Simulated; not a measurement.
# Ba2As2Zn2F2, PBE: a self-consistent calculation at fixed positions

Program: an electronic-structure code (development build), plane waves with its own PAW datasets. The cell is a crystal's, with a point defect. It was generated, and needn't be a real material.

## Input

Lengths are in Å, energies in eV and positions fractional. Keys for the starting density, mixing and convergence are left out.

```yaml
crystal:
  lattice:
    - [4.215125, 0.004967, 0.007898]
    - [0.004967, 4.19548, 0.001803]
    - [0.017971, 0.004103, 9.577803]
  atoms:
    - { symbol: Ba, position: [0.284994, 0.249555, 0.326611] }
    - { symbol: Ba, position: [0.697525, 0.732876, 0.676151] }
    - { symbol: As, position: [0.231342, 0.732365, 0.012207] }
    - { symbol: Zn, position: [0.75314, 0.261433, 0.010596] }
    - { symbol: As, position: [0.802682, 0.682443, 0.12446] }
    - { symbol: Zn, position: [0.194841, 0.181815, 0.86711] }
    - { symbol: F, position: [0.267777, 0.826298, 0.530784] }
    - { symbol: F, position: [0.776312, 0.331667, 0.493993] }
kpoints:
  mp_grid: { grid: [4, 4, 2], shift: [0.0, 0.0, 0.5] }
magnetization:
  spin_polarized: true
scf:
  occupations: { method: fermi_dirac }
hamiltonian:
  pseudopotentials: { kind: paw }
  xc: pbe
basis:
  ecutwfc: 420
```

## Result

- Free energy: -29870.5294 eV per cell, -3733.8162 eV per atom (its zero depends on the PAW datasets)
- Energy extrapolated to zero smearing: -29870.4807 eV per cell
- Valence electrons: 88
- k-points at the start of the run: 16
- Spin: collinear, with every site's spin moment under 0.01 μB

Electrons near each atom are the smooth valence density's integral over a sphere (radii in Å: Ba 1.40, As 1.40, Zn 1.40, F 0.96). The spheres may overlap, only waves up to 11 Å⁻¹ are summed, and the values aren't ionic charges.

| Atom | Electrons |
|---|---|
| Ba 1 | 7.36 |
| Ba 2 | 7.43 |
| As 3 | 14.51 |
| Zn 4 | 11.74 |
| As 5 | 14.77 |
| Zn 6 | 11.47 |
| F 7 | 6.71 |
| F 8 | 6.70 |

Long-wave Fourier components of the smooth valence density, as the integral over the cell of the density times exp(-iG·r), in electrons:

| h k l | d, Å | Re | Im |
|---|---|---|---|
| 0 0 1 | 9.578 | 22.1 | -2.24 |
| 0 0 2 | 4.789 | 26.7 | -7.55 |
| 1 0 0 | 4.215 | 6.24 | -0.09 |
| 0 1 0 | 4.196 | -3.67 | 4.16 |
| 1 0 1 | 3.863 | 14.3 | -1.17 |
| 1 0 -1 | 3.853 | 0.19 | 0.90 |
| 0 1 1 | 3.844 | 1.90 | 10.4 |
| 0 1 -1 | 3.842 | -6.32 | -2.91 |
| 0 0 3 | 3.193 | 1.25 | -4.11 |
| 1 0 2 | 3.170 | 23.5 | -0.54 |
| 1 0 -2 | 3.158 | -18.2 | -0.46 |
| 0 1 2 | 3.157 | 23.9 | 9.42 |
| 0 1 -2 | 3.154 | -28.4 | -5.11 |
| 1 1 0 | 2.977 | 4.60 | -12.6 |

This state isn't known to be the ground state.
